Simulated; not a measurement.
# Pt2Tm2Ge2, PBE: a self-consistent calculation at fixed positions

Program: an electronic-structure code (development build), plane waves with its own PAW datasets. The cell is a known structure type with other elements put in, then strained and with its atoms displaced. It was generated, and needn't be a real material.

## Input

Lengths are in Å, energies in eV and positions fractional. Keys for the starting density, mixing and convergence are left out.

```yaml
crystal:
  lattice:
    - [2.245918, 3.680719, -0.052694]
    - [-2.185291, 3.645716, 0.001316]
    - [-0.090227, -0.049554, 7.126199]
  atoms:
    - { symbol: Pt, position: [0.316898, 0.316594, 0.68658] }
    - { symbol: Pt, position: [0.687367, 0.642724, 0.236875] }
    - { symbol: Tm, position: [0.002596, 0.04512, 0.986071] }
    - { symbol: Tm, position: [0.987238, 0.017854, 0.482922] }
    - { symbol: Ge, position: [0.297276, 0.33869, 0.260989] }
    - { symbol: Ge, position: [0.716302, 0.651991, 0.75942] }
kpoints:
  mp_grid: { grid: [5, 5, 3], shift: [0.5, 0.5, 0.0] }
magnetization:
  spin_polarized: false
scf:
  occupations: { method: fermi_dirac }
  lower_state_search: "off"
hamiltonian:
  pseudopotentials: { kind: paw }
  xc: pbe
basis:
  ecutwfc: 420
```

## Result

- Free energy: -59463.6899 eV per cell, -9910.6150 eV per atom (its zero depends on the PAW datasets)
- Energy extrapolated to zero smearing: -59463.3183 eV per cell
- Valence electrons: 110
- k-points at the start of the run: 38
- Spin: not polarised

Electrons near each atom are the smooth valence density's integral over a sphere (radii in Å: Pt 1.40, Tm 1.40, Ge 1.40). The spheres may overlap, only waves up to 11 Å⁻¹ are summed, and the values aren't ionic charges.

| Atom | Electrons |
|---|---|
| Pt 1 | 17.14 |
| Pt 2 | 17.18 |
| Tm 3 | 20.93 |
| Tm 4 | 21.06 |
| Ge 5 | 13.30 |
| Ge 6 | 13.21 |

Long-wave Fourier components of the smooth valence density, as its integral over the cell times exp(-iG·r), in electrons:

| h k l | d, Å | Re | Im |
|---|---|---|---|
| 0 0 1 | 7.124 | -5.11 | -1.64 |
| 1 0 0 | 3.817 | 19.7 | 1.53 |
| 0 1 0 | 3.764 | 9.16 | -9.04 |
| 1 1 0 | 3.663 | 5.18 | -7.27 |
| 0 0 2 | 3.562 | -8.20 | -1.60 |
| 1 0 -1 | 3.405 | 0.13 | 4.31 |
| 0 1 1 | 3.348 | 3.25 | 5.39 |
| 1 0 1 | 3.326 | 3.04 | 5.39 |
| 0 1 -1 | 3.309 | -1.73 | 1.20 |
| 1 1 -1 | 3.276 | 4.77 | -7.36 |
| 1 1 1 | 3.239 | -0.85 | -11.7 |
| 1 0 -2 | 2.642 | 44.1 | -10.3 |
| 0 1 2 | 2.605 | 42.1 | 1.38 |
| 1 1 -2 | 2.571 | 43.4 | -10.6 |

This state isn't known to be the ground state.
